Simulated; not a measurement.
# Ga3W, r2SCAN: a self-consistent calculation at fixed positions

Program: an electronic-structure code (development build), plane waves with its own PAW datasets. The cell is a known structure type with other elements put in, then strained and with its atoms displaced. It was generated, and needn't be a real material.

## Input

Lengths are in Å, energies in eV and positions fractional. Keys for the starting density, mixing and convergence are left out.

```yaml
crystal:
  lattice:
    - [4.145177, -0.001264, 0.003018]
    - [-0.001264, 4.148342, 0.0002]
    - [0.003018, 0.0002, 4.148843]
  atoms:
    - { symbol: Ga, position: [0.009157, 0.568471, 0.501476] }
    - { symbol: Ga, position: [0.457108, 0.082072, 0.503668] }
    - { symbol: Ga, position: [0.497588, 0.431279, 0.001863] }
    - { symbol: W, position: [0.065042, 0.077791, 0.074936] }
kpoints:
  mp_grid: { grid: [4, 4, 4], shift: [0.0, 0.0, 0.0] }
magnetization:
  spin_polarized: false
scf:
  occupations: { method: fermi_dirac }
  lower_state_search: "off"
hamiltonian:
  pseudopotentials: { kind: paw }
  xc: r2scan
basis:
  ecutwfc: 500
```

## Result

- Free energy: -21765.1052 eV per cell, -5441.2763 eV per atom (its zero depends on the PAW datasets)
- Energy extrapolated to zero smearing: -21765.0551 eV per cell
- Valence electrons: 53
- k-points at the start of the run: 36
- Spin: not polarised

Electrons near each atom are the smooth valence density's integral over a sphere (radii in Å: Ga 1.40, W 1.40). The spheres may overlap, only waves up to 11 Å⁻¹ are summed, and the values aren't ionic charges.

| Atom | Electrons |
|---|---|
| Ga 1 | 11.99 |
| Ga 2 | 12.28 |
| Ga 3 | 12.32 |
| W 4 | 12.43 |

Long-wave Fourier components of the smooth valence density, as its integral over the cell times exp(-iG·r), in electrons:

| h k l | d, Å | Re | Im |
|---|---|---|---|
| 0 0 1 | 4.149 | -1.77 | -4.32 |
| 0 1 0 | 4.148 | -1.28 | -9.89 |
| 1 0 0 | 4.145 | -1.18 | -7.54 |
| 1 0 1 | 2.934 | -4.85 | -2.84 |
| 0 1 1 | 2.934 | -3.82 | -8.85 |
| 0 1 -1 | 2.933 | -0.70 | -3.42 |
| 1 -1 0 | 2.933 | 0.62 | -12.7 |
| 1 1 0 | 2.931 | -4.25 | 4.60 |
| 1 0 -1 | 2.930 | -2.24 | 3.24 |
| 1 -1 1 | 2.396 | 25.2 | 2.92 |
| 1 1 1 | 2.395 | 22.7 | -7.71 |
| 1 -1 -1 | 2.394 | 24.6 | 8.38 |
| 1 1 -1 | 2.393 | 26.6 | -4.13 |
| 0 0 2 | 2.074 | 23.7 | -3.96 |

This state isn't known to be the ground state.
